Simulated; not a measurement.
# SrVO3, a composed functional: a self-consistent calculation at fixed positions

Program: an electronic-structure code (development build), plane waves with its own PAW datasets. The cell is a known structure type with other elements put in, at an estimated volume. It was generated, and needn't be a real material.

## Input

Lengths are in Å, energies in eV and positions fractional. Keys for the starting density, mixing and convergence are left out.

```yaml
crystal:
  lattice:
    - [3.885945, 0.0, 0.0]
    - [0.0, 3.885945, 0.0]
    - [0.0, 0.0, 3.885945]
  atoms:
    - { symbol: Sr, position: [0.5, 0.5, 0.5] }
    - { symbol: V, position: [0.0, 0.0, 0.0], spin: 2.0 }
    - { symbol: O, position: [0.5, 0.0, 0.0] }
    - { symbol: O, position: [0.0, 0.5, 0.0] }
    - { symbol: O, position: [0.0, 0.0, 0.5] }
kpoints:
  mp_grid: { grid: [5, 5, 5], shift: [0, 0, 0] }
magnetization:
  spin_polarized: true
scf:
  occupations: { method: fermi_dirac, width: 0.0832 }
hamiltonian:
  pseudopotentials: { kind: paw }
  xc:
    exchange: pbe
    correlation: pbe
    exx: { coeff: 0.263, omega: 0.232 }
basis:
  ecutwfc: 420
```

## Result

- Free energy: -8166.0146 eV per cell, -1633.2029 eV per atom (its zero depends on the PAW datasets)
- Energy extrapolated to zero smearing: -8166.0142 eV per cell
- Valence electrons: 41
- k-points at the start of the run: 10
- Spin: collinear
- Total spin moment of the cell: about 1.0 μB

Electrons near each atom are the smooth valence density's integral over a sphere (radii in Å: Sr 1.40, V 1.40, O 0.95). The spheres may overlap, only waves up to 11 Å⁻¹ are summed, and the values aren't ionic charges. The spin moments are the program's own, from other spheres that don't overlap.

| Atom | Electrons | Spin moment, μB |
|---|---|---|
| Sr 1 | 8.04 | 0.00 |
| V 2 | 13.17 | 0.81 |
| O 3 | 5.77 | 0.00 |
| O 4 | 5.77 | 0.00 |
| O 5 | 5.77 | 0.00 |

Long-wave Fourier components of the smooth valence density, as its integral over the cell times exp(-iG·r), in electrons:

| h k l | d, Å | Re | Im |
|---|---|---|---|
| 0 0 1 | 3.886 | 8.60 | 0.00 |
| 0 1 0 | 3.886 | 8.60 | 0.00 |
| 1 0 0 | 3.886 | 8.60 | 0.00 |
| 0 1 1 | 2.748 | 7.50 | 0.00 |
| 0 1 -1 | 2.748 | 7.39 | 0.00 |
| 1 0 1 | 2.748 | 7.39 | 0.00 |
| 1 0 -1 | 2.748 | 7.50 | 0.00 |
| 1 1 0 | 2.748 | 7.50 | 0.00 |
| 1 -1 0 | 2.748 | 7.39 | 0.00 |
| 1 1 1 | 2.244 | -7.19 | 0.00 |
| 1 1 -1 | 2.244 | -7.19 | 0.00 |
| 1 -1 1 | 2.244 | -7.29 | 0.00 |
| 1 -1 -1 | 2.244 | -7.19 | 0.00 |
| 0 0 2 | 1.943 | 16.3 | 0.00 |

This state isn't known to be the ground state.
